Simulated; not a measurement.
# TeIBiCCaF6, r2SCAN: a self-consistent calculation at fixed positions

Program: an electronic-structure code (development build), plane waves with its own PAW datasets. The cell is a stack of two films. It was generated, and needn't be a real material.

## Input

Lengths are in Å, energies in eV and positions fractional. Keys for the starting density, mixing and convergence are left out.

```yaml
crystal:
  lattice:
    - [4.826735, 0.081563, 0.007891]
    - [-2.486859, -4.477629, -0.035059]
    - [0.018762, 0.082101, 11.480521]
  atoms:
    - { symbol: Te, position: [0.284792, 0.674896, 0.399559] }
    - { symbol: I, position: [0.622548, 0.350667, 0.072057] }
    - { symbol: Bi, position: [0.967508, 0.024338, 0.204103] }
    - { symbol: C, position: [0.661022, 0.25171, 0.558865] }
    - { symbol: Ca, position: [0.327311, 0.592919, 0.789752] }
    - { symbol: F, position: [0.094982, 0.843957, 0.850222] }
    - { symbol: F, position: [0.664355, 0.969709, 0.66136] }
    - { symbol: F, position: [0.259978, 0.044159, 0.522954] }
    - { symbol: F, position: [0.572392, 0.369273, 0.730877] }
    - { symbol: F, position: [0.003803, 0.244337, 0.920127] }
    - { symbol: F, position: [0.05158, 0.447635, 0.593118] }
kpoints:
  mp_grid: { grid: [4, 4, 2], shift: [0.0, 0.5, 0.5] }
magnetization:
  spin_polarized: false
scf:
  occupations: { method: fermi_dirac }
  lower_state_search: "off"
hamiltonian:
  pseudopotentials: { kind: paw }
  xc: r2scan
basis:
  ecutwfc: 500
```

## Result

- Free energy: -33858.4534 eV per cell, -3078.0412 eV per atom (its zero depends on the PAW datasets)
- Energy extrapolated to zero smearing: -33858.3527 eV per cell
- Valence electrons: 104
- k-points at the start of the run: 16
- Spin: not polarised

Electrons near each atom are the smooth valence density's integral over a sphere (radii in Å: Te 1.40, I 1.40, Bi 1.40, C 1.06, Ca 1.40, F 0.96). The spheres may overlap, only waves up to 11 Å⁻¹ are summed, and the values aren't ionic charges.

| Atom | Electrons |
|---|---|
| Te 1 | 13.73 |
| I 2 | 14.91 |
| Bi 3 | 12.50 |
| C 4 | 3.03 |
| Ca 5 | 8.50 |
| F 6 | 6.62 |
| F 7 | 6.61 |
| F 8 | 6.63 |
| F 9 | 6.64 |
| F 10 | 6.62 |
| F 11 | 6.66 |

Long-wave Fourier components of the smooth valence density, as its integral over the cell times exp(-iG·r), in electrons:

| h k l | d, Å | Re | Im |
|---|---|---|---|
| 0 0 1 | 11.480 | -1.77 | 7.50 |
| 0 0 2 | 5.740 | -1.03 | -6.73 |
| 0 1 0 | 4.435 | -2.84 | -8.49 |
| 1 -1 0 | 4.299 | -7.55 | 1.46 |
| 1 0 0 | 4.180 | 2.09 | -8.13 |
| 0 1 -1 | 4.156 | -3.43 | -6.29 |
| 0 1 1 | 4.117 | -1.34 | -20.9 |
| 1 -1 1 | 4.038 | 12.0 | -17.4 |
| 1 -1 -1 | 4.013 | 15.8 | -3.96 |
| 1 0 -1 | 3.933 | 1.81 | 21.1 |
| 1 0 1 | 3.922 | 5.61 | 10.4 |
| 0 0 3 | 3.826 | -8.52 | -7.30 |
| 0 1 -2 | 3.533 | 17.2 | -5.77 |
| 0 1 2 | 3.486 | -26.6 | -13.7 |

This state isn't known to be the ground state.
